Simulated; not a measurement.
# GaPTlBiS2, a composed functional: a self-consistent calculation at fixed positions

Program: an electronic-structure code (development build), plane waves with its own PAW datasets. The cell is a stack of two films. It was generated, and needn't be a real material.

## Input

Lengths are in Å, energies in eV and positions fractional. Keys for the starting density, mixing and convergence are left out.

```yaml
crystal:
  lattice:
    - [3.953834, -0.004114, -0.022921]
    - [1.980478, -3.45952, -0.023283]
    - [-0.063496, 0.037819, 10.909497]
  atoms:
    - { symbol: Ga, position: [0.728804, 0.277588, 0.099059] }
    - { symbol: P, position: [0.124354, 0.653886, 0.151302] }
    - { symbol: Tl, position: [0.207032, 0.016427, 0.866853] }
    - { symbol: Bi, position: [0.897367, 0.599065, 0.520364] }
    - { symbol: S, position: [0.172103, 0.986899, 0.367133] }
    - { symbol: S, position: [0.575979, 0.302309, 0.682111] }
kpoints:
  mp_grid: { grid: [5, 5, 2], shift: [0.0, 0.0, 0.0] }
magnetization:
  spin_polarized: false
scf:
  occupations: { method: gaussian, width: 0.0154 }
  lower_state_search: "off"
hamiltonian:
  pseudopotentials: { kind: paw }
  xc: { exchange: r2scan, correlation: pbe }
basis:
  ecutwfc: 500
```

## Result

- Free energy: -30227.2821 eV per cell, -5037.8804 eV per atom (its zero depends on the PAW datasets)
- Energy extrapolated to zero smearing: -30227.2819 eV per cell
- Valence electrons: 58
- k-points at the start of the run: 26
- Spin: not polarised

Electrons near each atom are the smooth valence density's integral over a sphere (radii in Å: Ga 1.40, P 1.39, Tl 1.40, Bi 1.40, S 1.32). The spheres may overlap, only waves up to 11 Å⁻¹ are summed, and the values aren't ionic charges.

| Atom | Electrons |
|---|---|
| Ga 1 | 12.15 |
| P 2 | 4.59 |
| Tl 3 | 11.19 |
| Bi 4 | 12.58 |
| S 5 | 5.24 |
| S 6 | 5.29 |

Long-wave Fourier components of the smooth valence density, as its integral over the cell times exp(-iG·r), in electrons:

| h k l | d, Å | Re | Im |
|---|---|---|---|
| 0 0 1 | 10.909 | 0.94 | 0.77 |
| 0 0 2 | 5.454 | 9.25 | -5.72 |
| 0 0 3 | 3.636 | -14.3 | -4.99 |
| 0 1 0 | 3.457 | -0.20 | -6.04 |
| 1 1 0 | 3.435 | 6.52 | -6.57 |
| 1 0 0 | 3.429 | 8.17 | 4.33 |
| 0 1 -1 | 3.302 | 9.50 | -14.6 |
| 0 1 1 | 3.289 | 6.96 | -7.46 |
| 1 1 -1 | 3.289 | 12.0 | 2.03 |
| 1 0 -1 | 3.278 | -11.1 | -0.41 |
| 1 0 1 | 3.265 | 0.40 | -3.70 |
| 1 1 1 | 3.264 | 18.3 | -8.20 |
| 0 1 -2 | 2.929 | 0.64 | -11.1 |
| 1 1 -2 | 2.925 | -17.2 | 4.60 |

This state isn't known to be the ground state.
